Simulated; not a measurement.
# S4CdAl2, PBE: a self-consistent calculation at fixed positions

Program: an electronic-structure code (development build), plane waves with its own PAW datasets. The cell is strained, with displaced atoms. It was generated, and needn't be a real material.

## Input

Lengths are in Å, energies in eV and positions fractional. Keys for the starting density, mixing and convergence are left out.

```yaml
crystal:
  lattice:
    - [0.042982, 5.439649, 0.064241]
    - [5.567027, 0.042982, -0.004196]
    - [2.808896, 2.681739, -5.129599]
  atoms:
    - { symbol: S, position: [0.367283, 0.37836, 0.74978] }
    - { symbol: S, position: [0.618954, 0.091991, 0.257328] }
    - { symbol: S, position: [0.887216, 0.875168, 0.752764] }
    - { symbol: S, position: [0.113282, 0.626828, 0.26564] }
    - { symbol: Cd, position: [0.51354, 0.508429, 0.991787] }
    - { symbol: Al, position: [0.740047, 0.231048, 0.500672] }
    - { symbol: Al, position: [0.013727, 0.028456, 0.978833] }
kpoints:
  mp_grid: { grid: [4, 4, 4], shift: [0.0, 0.5, 0.0] }
magnetization:
  spin_polarized: false
scf:
  occupations: { method: fermi_dirac }
  lower_state_search: "off"
hamiltonian:
  pseudopotentials: { kind: paw }
  xc: pbe
basis:
  ecutwfc: 420
```

## Result

- Free energy: -12943.7234 eV per cell, -1849.1033 eV per atom (its zero depends on the PAW datasets)
- Energy extrapolated to zero smearing: -12943.7234 eV per cell
- Valence electrons: 50
- k-points at the start of the run: 32
- Spin: not polarised

Electrons near each atom are the smooth valence density's integral over a sphere (radii in Å: S 1.32, Cd 1.40, Al 1.40). The spheres may overlap, only waves up to 11 Å⁻¹ are summed, and the values aren't ionic charges.

| Atom | Electrons |
|---|---|
| S 1 | 5.48 |
| S 2 | 5.44 |
| S 3 | 5.49 |
| S 4 | 5.35 |
| Cd 5 | 19.02 |
| Al 6 | 2.14 |
| Al 7 | 2.34 |

Long-wave Fourier components of the smooth valence density, as its integral over the cell times exp(-iG·r), in electrons:

| h k l | d, Å | Re | Im |
|---|---|---|---|
| 0 0 1 | 5.159 | 16.5 | 1.06 |
| 0 1 1 | 4.903 | -14.6 | 0.56 |
| 0 1 0 | 4.895 | -14.6 | 0.05 |
| 1 0 0 | 4.858 | -14.8 | 2.43 |
| 1 0 1 | 4.765 | -14.8 | -0.27 |
| 1 1 1 | 3.921 | 15.3 | -0.80 |
| 1 -1 0 | 3.860 | 15.4 | -0.05 |
| 1 1 0 | 3.145 | 14.0 | 9.57 |
| 1 -1 -1 | 3.117 | 15.0 | -12.5 |
| 1 1 2 | 3.098 | 14.6 | -11.6 |
| 1 -1 1 | 3.064 | 15.3 | 11.3 |
| 1 0 -1 | 2.938 | -13.2 | 1.39 |
| 0 1 2 | 2.928 | -13.4 | -1.37 |
| 0 1 -1 | 2.923 | -13.1 | 1.80 |

This state isn't known to be the ground state.
